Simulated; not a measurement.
# Si2La2Ru2, PBE with spin-orbit coupling: a self-consistent calculation at fixed positions

Program: an electronic-structure code (development build), plane waves with its own PAW datasets. The cell is strained, with displaced atoms. It was generated, and needn't be a real material.

## Input

Lengths are in Å, energies in eV and positions fractional. Keys for the starting density, mixing and convergence are left out.

```yaml
crystal:
  lattice:
    - [4.310115, -0.04866, -0.038758]
    - [-0.04866, 4.155095, -0.10247]
    - [-0.065146, -0.172235, 6.976703]
  atoms:
    - { symbol: Si, position: [0.249602, 0.247498, 0.174011] }
    - { symbol: Si, position: [0.747254, 0.746878, 0.824578] }
    - { symbol: La, position: [0.25301, 0.245609, 0.676783] }
    - { symbol: La, position: [0.757704, 0.76134, 0.32073] }
    - { symbol: Ru, position: [0.75192, 0.254497, 0.998878] }
    - { symbol: Ru, position: [0.255413, 0.744678, 0.998812] }
kpoints:
  mp_grid: { grid: [4, 4, 3], shift: [0.0, 0.0, 0.0] }
magnetization:
  noncollinear: true
  spin_orbit: true
scf:
  occupations: { method: fermi_dirac }
hamiltonian:
  pseudopotentials: { kind: paw_fr }
  xc: pbe
basis:
  ecutwfc: 420
```

## Result

- Free energy: -25547.5824 eV per cell, -4257.9304 eV per atom (its zero depends on the PAW datasets)
- Energy extrapolated to zero smearing: -25547.5014 eV per cell
- Valence electrons: 62
- k-points at the start of the run: 26
- Spin: spinor wavefunctions, with every site's spin moment under 0.01 μB

Electrons near each atom are the smooth valence density's integral over a sphere (radii in Å: Si 1.40, La 1.40, Ru 1.40). The spheres may overlap, only waves up to 11 Å⁻¹ are summed, and the values aren't ionic charges.

| Atom | Electrons |
|---|---|
| Si 1 | 3.76 |
| Si 2 | 3.77 |
| La 3 | 8.30 |
| La 4 | 8.30 |
| Ru 5 | 15.42 |
| Ru 6 | 15.43 |

Long-wave Fourier components of the smooth valence density, as its integral over the cell times exp(-iG·r), in electrons:

| h k l | d, Å | Re | Im |
|---|---|---|---|
| 0 0 1 | 6.969 | 24.2 | 0.16 |
| 1 0 0 | 4.309 | -0.12 | 0.00 |
| 0 1 0 | 4.150 | -0.17 | -0.02 |
| 1 0 -1 | 3.697 | -6.99 | 0.44 |
| 0 1 -1 | 3.647 | -7.47 | 0.34 |
| 1 0 1 | 3.634 | 6.23 | -0.29 |
| 0 1 1 | 3.491 | 5.39 | -0.20 |
| 0 0 2 | 3.485 | 13.5 | 0.20 |
| 1 -1 0 | 3.025 | -9.12 | 0.39 |
| 1 1 0 | 2.954 | 9.22 | -0.04 |
| 1 -1 1 | 2.798 | -20.2 | 0.34 |
| 1 1 -1 | 2.769 | 19.7 | -0.68 |
| 1 -1 -1 | 2.752 | -20.2 | 0.64 |
| 0 1 -2 | 2.736 | 5.74 | -0.17 |

This state isn't known to be the ground state.
